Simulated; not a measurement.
# F6I2Sn4, PBE: a self-consistent calculation at fixed positions

Program: an electronic-structure code (development build), plane waves with its own PAW datasets. The cell is a slab in vacuum. It was generated, and needn't be a real material.

## Input

Lengths are in Å, energies in eV and positions fractional. Keys for the starting density, mixing and convergence are left out.

```yaml
crystal:
  lattice:
    - [11.383861, 0.0, 0.0]
    - [0.73699, -4.260606, 0.0]
    - [0.0, 0.0, 17.103374]
  atoms:
    - { symbol: F, position: [0.192173, 0.564733, 0.252727] }
    - { symbol: F, position: [0.922284, 0.130375, 0.042242] }
    - { symbol: F, position: [0.900676, 0.643739, 0.12036] }
    - { symbol: F, position: [0.280616, 0.026702, 0.230445] }
    - { symbol: I, position: [0.591851, 0.844497, 0.144652] }
    - { symbol: I, position: [0.22351, 0.051005, 0.004682] }
    - { symbol: F, position: [0.43956, 0.409731, 0.291478] }
    - { symbol: F, position: [0.057737, 0.13843, 0.179331] }
    - { symbol: Sn, position: [0.343302, 0.464026, 0.179584] }
    - { symbol: Sn, position: [0.88372, 0.189868, 0.175098] }
    - { symbol: Sn, position: [0.614947, 0.328928, 0.311405] }
    - { symbol: Sn, position: [0.125719, 0.072765, 0.29906] }
kpoints:
  mp_grid: { grid: [2, 4, 1], shift: [0.0, 0.0, 0.0] }
magnetization:
  spin_polarized: false
scf:
  occupations: { method: fermi_dirac }
  lower_state_search: "off"
hamiltonian:
  pseudopotentials: { kind: paw }
  xc: pbe
basis:
  ecutwfc: 420
```

## Result

- Free energy: -43971.8399 eV per cell, -3664.3200 eV per atom (its zero depends on the PAW datasets)
- Energy extrapolated to zero smearing: -43971.7448 eV per cell
- Valence electrons: 132
- k-points at the start of the run: 6
- Spin: not polarised

Electrons near each atom are the smooth valence density's integral over a sphere (radii in Å: F 0.96, I 1.40, Sn 1.40). The spheres may overlap, only waves up to 11 Å⁻¹ are summed, and the values aren't ionic charges.

| Atom | Electrons |
|---|---|
| F 1 | 6.72 |
| F 2 | 6.56 |
| F 3 | 6.62 |
| F 4 | 6.72 |
| I 5 | 15.00 |
| I 6 | 14.91 |
| F 7 | 6.74 |
| F 8 | 6.73 |
| Sn 9 | 12.02 |
| Sn 10 | 12.14 |
| Sn 11 | 12.05 |
| Sn 12 | 12.03 |

Long-wave Fourier components of the smooth valence density, as the integral over the cell of the density times exp(-iG·r), in electrons:

| h k l | d, Å | Re | Im |
|---|---|---|---|
| 0 0 1 | 17.103 | 43.8 | -97.1 |
| 1 0 0 | 11.217 | 3.97 | -20.8 |
| 1 0 1 | 9.380 | 0.46 | -4.00 |
| 1 0 -1 | 9.380 | 21.4 | -9.13 |
| 0 0 2 | 8.552 | -40.3 | -33.8 |
| 1 0 2 | 6.801 | 18.8 | -2.32 |
| 1 0 -2 | 6.801 | 1.38 | 12.7 |
| 0 0 3 | 5.701 | -4.85 | 18.2 |
| 2 0 0 | 5.609 | -5.14 | -8.47 |
| 2 0 1 | 5.329 | -14.1 | 8.94 |
| 2 0 -1 | 5.329 | 1.50 | 14.8 |
| 1 0 3 | 5.082 | 24.3 | -20.5 |
| 1 0 -3 | 5.082 | -23.2 | -11.9 |
| 2 0 2 | 4.690 | 15.4 | 2.89 |

This state isn't known to be the ground state.
